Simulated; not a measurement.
# Tl6Zr2Ag3Ca3As3, RPBE: a self-consistent calculation at fixed positions

Program: an electronic-structure code (development build), plane waves with its own PAW datasets. The cell is a stack of two films. It was generated, and needn't be a real material.

## Input

Lengths are in Å, energies in eV and positions fractional. Keys for the starting density, mixing and convergence are left out.

```yaml
crystal:
  lattice:
    - [6.67396, 0.023057, -0.018677]
    - [0.01491, 4.361136, 0.037177]
    - [-0.036644, 0.112796, 13.084472]
  atoms:
    - { symbol: Tl, position: [0.338566, 0.957416, 0.063584] }
    - { symbol: Tl, position: [0.863913, 0.963149, 0.294101] }
    - { symbol: Tl, position: [0.85891, 0.975172, 0.050997] }
    - { symbol: Tl, position: [0.372508, 0.96414, 0.280997] }
    - { symbol: Tl, position: [0.096692, 0.46215, 0.172456] }
    - { symbol: Tl, position: [0.587976, 0.443572, 0.400249] }
    - { symbol: Zr, position: [0.593416, 0.467722, 0.182537] }
    - { symbol: Zr, position: [0.099413, 0.469195, 0.414609] }
    - { symbol: Ag, position: [0.23339, 0.418282, 0.684797] }
    - { symbol: Ag, position: [0.771428, 0.429512, 0.902114] }
    - { symbol: Ag, position: [0.666779, 0.38031, 0.575912] }
    - { symbol: Ca, position: [0.084177, 0.911642, 0.849985] }
    - { symbol: Ca, position: [0.594016, 0.89762, 0.761756] }
    - { symbol: Ca, position: [0.969462, 0.92365, 0.565006] }
    - { symbol: As, position: [0.90267, 0.421011, 0.721038] }
    - { symbol: As, position: [0.374221, 0.384747, 0.880742] }
    - { symbol: As, position: [0.391656, 0.952646, 0.550407] }
kpoints:
  mp_grid: { grid: [3, 4, 2], shift: [0.5, 0.5, 0.5] }
magnetization:
  spin_polarized: false
scf:
  occupations: { method: fermi_dirac, width: 0.1472 }
  lower_state_search: "off"
hamiltonian:
  pseudopotentials: { kind: paw }
  xc: rpbe
basis:
  ecutwfc: 420
```

## Result

- Free energy: -119980.2411 eV per cell, -7057.6612 eV per atom (its zero depends on the PAW datasets)
- Energy extrapolated to zero smearing: -119979.9430 eV per cell
- Valence electrons: 234
- k-points at the start of the run: 12
- Spin: not polarised

Electrons near each atom are the smooth valence density's integral over a sphere (radii in Å: Tl 1.40, Zr 1.40, Ag 1.40, Ca 1.40, As 1.40). The spheres may overlap, only waves up to 11 Å⁻¹ are summed, and the values aren't ionic charges.

| Atom | Electrons |
|---|---|
| Tl 1 | 11.38 |
| Tl 2 | 11.43 |
| Tl 3 | 11.38 |
| Tl 4 | 11.49 |
| Tl 5 | 11.40 |
| Tl 6 | 11.58 |
| Zr 7 | 10.00 |
| Zr 8 | 9.91 |
| Ag 9 | 18.26 |
| Ag 10 | 18.17 |
| Ag 11 | 18.40 |
| Ca 12 | 8.55 |
| Ca 13 | 8.50 |
| Ca 14 | 8.63 |
| As 15 | 14.52 |
| As 16 | 14.07 |
| As 17 | 13.96 |

Long-wave Fourier components of the smooth valence density, as its integral over the cell times exp(-iG·r), in electrons:

| h k l | d, Å | Re | Im |
|---|---|---|---|
| 0 0 1 | 13.083 | -8.86 | 18.5 |
| 1 0 0 | 6.674 | -4.68 | 5.29 |
| 0 0 2 | 6.541 | -9.76 | -8.43 |
| 1 0 -1 | 5.959 | 10.2 | -2.06 |
| 1 0 1 | 5.931 | 6.07 | 5.63 |
| 1 0 -2 | 4.685 | -2.20 | 9.71 |
| 1 0 2 | 4.658 | -19.0 | 6.11 |
| 0 0 3 | 4.361 | -4.18 | 20.1 |
| 0 1 0 | 4.361 | -26.2 | -24.2 |
| 0 1 1 | 4.158 | 21.5 | -21.6 |
| 0 1 -1 | 4.116 | -10.9 | 27.6 |
| 1 1 0 | 3.662 | 6.02 | -9.38 |
| 1 0 -3 | 3.660 | 20.6 | 15.6 |
| 0 1 2 | 3.657 | 14.4 | -7.88 |

This state isn't known to be the ground state.
